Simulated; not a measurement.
# V4Cl12, PBE: a self-consistent calculation at fixed positions

Program: an electronic-structure code (development build), plane waves with its own PAW datasets. The cell is a slab in vacuum. It was generated, and needn't be a real material.

## Input

Lengths are in Å, energies in eV and positions fractional. Keys for the starting density, mixing and convergence are left out.

```yaml
crystal:
  lattice:
    - [5.893874, 0.0, 0.0]
    - [3.004643, 5.889433, 0.0]
    - [0.0, 0.0, 26.27141454]
  atoms:
    - { symbol: V, position: [0.354585, 0.788035, 0.47007651] }
    - { symbol: V, position: [0.955913, 0.565454, 0.65321911] }
    - { symbol: V, position: [0.282652, 0.94441, 0.35485968] }
    - { symbol: V, position: [0.859439, 0.733553, 0.52323962] }
    - { symbol: Cl, position: [0.043824, 0.090265, 0.41903157] }
    - { symbol: Cl, position: [0.573056, 0.912769, 0.6108429] }
    - { symbol: Cl, position: [0.482798, 0.199606, 0.36134145] }
    - { symbol: Cl, position: [0.102852, 0.947088, 0.55012819] }
    - { symbol: Cl, position: [0.577802, 0.056493, 0.48192637] }
    - { symbol: Cl, position: [0.145504, 0.790745, 0.67645442] }
    - { symbol: Cl, position: [0.545775, 0.65833, 0.38997581] }
    - { symbol: Cl, position: [0.240152, 0.432806, 0.5772825] }
    - { symbol: Cl, position: [0.108964, 0.591959, 0.45294629] }
    - { symbol: Cl, position: [0.660354, 0.387017, 0.64822684] }
    - { symbol: Cl, position: [0.042829, 0.724207, 0.32354558] }
    - { symbol: Cl, position: [0.660562, 0.512324, 0.5292613] }
kpoints:
  mp_grid: { grid: [4, 3, 1], shift: [0.0, 0.5, 0.0] }
magnetization:
  spin_polarized: false
scf:
  occupations: { method: fermi_dirac, width: 0.0559 }
  lower_state_search: "off"
hamiltonian:
  pseudopotentials: { kind: paw }
  xc: pbe
efield:
  axis: 3
  dipole_correction: true
  amplitude: 0.119
basis:
  ecutwfc: 420
```

## Result

- Free energy: -24614.5785 eV per cell, -1538.4112 eV per atom (its zero depends on the PAW datasets)
- Energy extrapolated to zero smearing: -24614.4640 eV per cell
- Valence electrons: 136
- k-points at the start of the run: 7
- Spin: not polarised

Electrons near each atom are the smooth valence density's integral over a sphere (radii in Å: V 1.40, Cl 1.28). The spheres may overlap, only waves up to 11 Å⁻¹ are summed, and the values aren't ionic charges.

| Atom | Electrons |
|---|---|
| V 1 | 12.03 |
| V 2 | 11.66 |
| V 3 | 12.38 |
| V 4 | 12.13 |
| Cl 5 | 6.32 |
| Cl 6 | 6.11 |
| Cl 7 | 6.12 |
| Cl 8 | 6.17 |
| Cl 9 | 6.20 |
| Cl 10 | 6.13 |
| Cl 11 | 6.39 |
| Cl 12 | 6.15 |
| Cl 13 | 6.26 |
| Cl 14 | 6.11 |
| Cl 15 | 6.11 |
| Cl 16 | 6.25 |

Long-wave Fourier components of the smooth valence density, as the integral over the cell of the density times exp(-iG·r), in electrons:

| h k l | d, Å | Re | Im |
|---|---|---|---|
| 0 0 1 | 26.271 | -105 | 0.57 |
| 0 0 2 | 13.136 | 38.8 | 0.56 |
| 0 0 3 | 8.757 | 11.9 | -2.60 |
| 0 0 4 | 6.568 | -17.1 | 2.90 |
| 0 1 0 | 5.889 | 1.54 | 38.4 |
| 0 1 1 | 5.747 | -2.70 | -48.2 |
| 0 1 -1 | 5.747 | -1.67 | -12.2 |
| 0 1 2 | 5.374 | 3.36 | 36.5 |
| 0 1 -2 | 5.374 | 2.81 | -8.22 |
| 1 1 0 | 5.291 | -2.71 | -2.28 |
| 0 0 5 | 5.254 | -8.86 | -0.07 |
| 1 0 0 | 5.250 | 4.87 | -12.1 |
| 1 1 1 | 5.187 | -4.48 | -3.47 |
| 1 1 -1 | 5.187 | 10.3 | 9.91 |

This state isn't known to be the ground state.
